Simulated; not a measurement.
# N2O2La2, PBE: a self-consistent calculation at fixed positions

Program: an electronic-structure code (development build), plane waves with its own PAW datasets. The cell is a known structure type with other elements put in, at an estimated volume. It was generated, and needn't be a real material.

## Input

Lengths are in Å, energies in eV and positions fractional. Keys for the starting density, mixing and convergence are left out.

```yaml
crystal:
  lattice:
    - [3.721524, 0.0, 0.0]
    - [0.0, 3.721524, 0.0]
    - [0.0, 0.0, 6.217634]
  atoms:
    - { symbol: "N", position: [0.0, 0.5, 0.635] }
    - { symbol: "N", position: [0.5, 0.0, 0.365] }
    - { symbol: O, position: [0.0, 0.0, 0.0] }
    - { symbol: O, position: [0.5, 0.5, 0.0] }
    - { symbol: La, position: [0.0, 0.5, 0.178] }
    - { symbol: La, position: [0.5, 0.0, 0.822] }
kpoints:
  mp_grid: { grid: [5, 5, 3], shift: [0.5, 0.5, 0.5] }
magnetization:
  spin_polarized: false
scf:
  occupations: { method: cold, width: 0.1117 }
  lower_state_search: "off"
hamiltonian:
  pseudopotentials: { kind: paw }
  xc: pbe
basis:
  ecutwfc: 420
```

## Result

- Free energy: -14401.4842 eV per cell, -2400.2474 eV per atom (its zero depends on the PAW datasets)
- Energy extrapolated to zero smearing: -14401.4815 eV per cell
- Valence electrons: 44
- k-points at the start of the run: 12
- Spin: not polarised

Electrons near each atom are the smooth valence density's integral over a sphere (radii in Å: N 1.02, O 0.95, La 1.40). The spheres may overlap, only waves up to 11 Å⁻¹ are summed, and the values aren't ionic charges.

| Atom | Electrons |
|---|---|
| N 1 | 4.32 |
| N 2 | 4.32 |
| O 3 | 5.92 |
| O 4 | 5.92 |
| La 5 | 8.70 |
| La 6 | 8.70 |

Long-wave Fourier components of the smooth valence density, as its integral over the cell times exp(-iG·r), in electrons:

| h k l | d, Å | Re | Im |
|---|---|---|---|
| 0 0 1 | 6.218 | 12.6 | 0.00 |
| 0 1 1 | 3.193 | 0.00 | 2.96 |
| 0 1 -1 | 3.193 | 0.00 | -2.96 |
| 1 0 1 | 3.193 | 0.00 | -2.96 |
| 1 0 -1 | 3.193 | 0.00 | 2.96 |
| 0 0 2 | 3.109 | 3.14 | 0.00 |
| 1 1 0 | 2.631 | -3.92 | 0.00 |
| 1 -1 0 | 2.631 | -3.92 | 0.00 |
| 1 1 1 | 2.423 | 8.85 | 0.00 |
| 1 1 -1 | 2.423 | 8.85 | 0.00 |
| 1 -1 1 | 2.423 | 8.85 | 0.00 |
| 1 -1 -1 | 2.423 | 8.85 | 0.00 |
| 0 1 2 | 2.386 | 0.00 | 9.08 |
| 0 1 -2 | 2.386 | 0.00 | -9.08 |

This state isn't known to be the ground state.
